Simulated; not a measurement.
# CrInSr2O6, r2SCAN: a self-consistent calculation at fixed positions

Program: an electronic-structure code (development build), plane waves with its own PAW datasets. The cell is a known structure type with other elements put in, at an estimated volume. It was generated, and needn't be a real material.

## Input

Lengths are in Å, energies in eV and positions fractional. Keys for the starting density, mixing and convergence are left out.

```yaml
crystal:
  lattice:
    - [0.0, 4.00624424, 4.00624424]
    - [4.00624424, 0.0, 4.00624424]
    - [4.00624424, 4.00624424, 0.0]
  atoms:
    - { symbol: Cr, position: [0.0, 0.0, 0.0], spin: 1.0 }
    - { symbol: In, position: [0.5, 0.5, 0.5] }
    - { symbol: Sr, position: [0.25, 0.25, 0.25] }
    - { symbol: Sr, position: [0.75, 0.75, 0.75] }
    - { symbol: O, position: [0.76957917, 0.23042083, 0.23042083] }
    - { symbol: O, position: [0.23042083, 0.76957917, 0.76957917] }
    - { symbol: O, position: [0.23042083, 0.76957917, 0.23042083] }
    - { symbol: O, position: [0.76957917, 0.23042083, 0.76957917] }
    - { symbol: O, position: [0.23042083, 0.23042083, 0.76957917] }
    - { symbol: O, position: [0.76957917, 0.76957917, 0.23042083] }
kpoints:
  mp_grid: { grid: [4, 4, 4], shift: [0.0, 0.0, 0.0] }
magnetization:
  spin_polarized: true
scf:
  occupations: { method: fermi_dirac, width: 0.0438 }
hamiltonian:
  pseudopotentials: { kind: paw }
  xc: r2scan
basis:
  ecutwfc: 500
```

## Result

- Free energy: -19524.6225 eV per cell, -1952.4622 eV per atom (its zero depends on the PAW datasets)
- Energy extrapolated to zero smearing: -19524.6215 eV per cell
- Valence electrons: 83
- k-points at the start of the run: 36 (the crystal's symmetry wasn't imposed)
- Spin: collinear
- Total spin moment of the cell: about 1.0 μB

Electrons near each atom are the smooth valence density's integral over a sphere (radii in Å: Cr 1.40, In 1.40, Sr 1.40, O 0.95). The spheres may overlap, only waves up to 11 Å⁻¹ are summed, and the values aren't ionic charges. The spin moments are the program's own, from other spheres that don't overlap.

| Atom | Electrons | Spin moment, μB |
|---|---|---|
| Cr 1 | 15.30 | 0.92 |
| In 2 | 11.64 | 0.00 |
| Sr 3 | 7.98 | 0.00 |
| Sr 4 | 7.98 | 0.00 |
| O 5 | 5.73 | -0.02 |
| O 6 | 5.73 | -0.02 |
| O 7 | 5.73 | -0.02 |
| O 8 | 5.73 | -0.02 |
| O 9 | 5.73 | -0.02 |
| O 10 | 5.73 | -0.02 |

Long-wave Fourier components of the smooth valence density, as its integral over the cell times exp(-iG·r), in electrons:

| h k l | d, Å | Re | Im |
|---|---|---|---|
| 0 0 1 | 4.626 | 5.43 | 0.00 |
| 0 1 0 | 4.626 | 5.43 | 0.00 |
| 1 0 0 | 4.626 | 5.43 | 0.00 |
| 1 1 1 | 4.626 | 5.42 | 0.00 |
| 0 1 1 | 4.006 | 18.3 | 0.00 |
| 1 0 1 | 4.006 | 18.3 | 0.00 |
| 1 1 0 | 4.006 | 18.3 | 0.00 |
| 0 1 -1 | 2.833 | 16.3 | 0.00 |
| 1 0 -1 | 2.833 | 16.3 | 0.00 |
| 1 1 2 | 2.833 | 16.2 | 0.00 |
| 1 2 1 | 2.833 | 16.2 | 0.00 |
| 1 -1 0 | 2.833 | 16.3 | 0.00 |
| 2 1 1 | 2.833 | 16.2 | 0.00 |
| 0 1 2 | 2.416 | 0.72 | 0.00 |

This state isn't known to be the ground state.
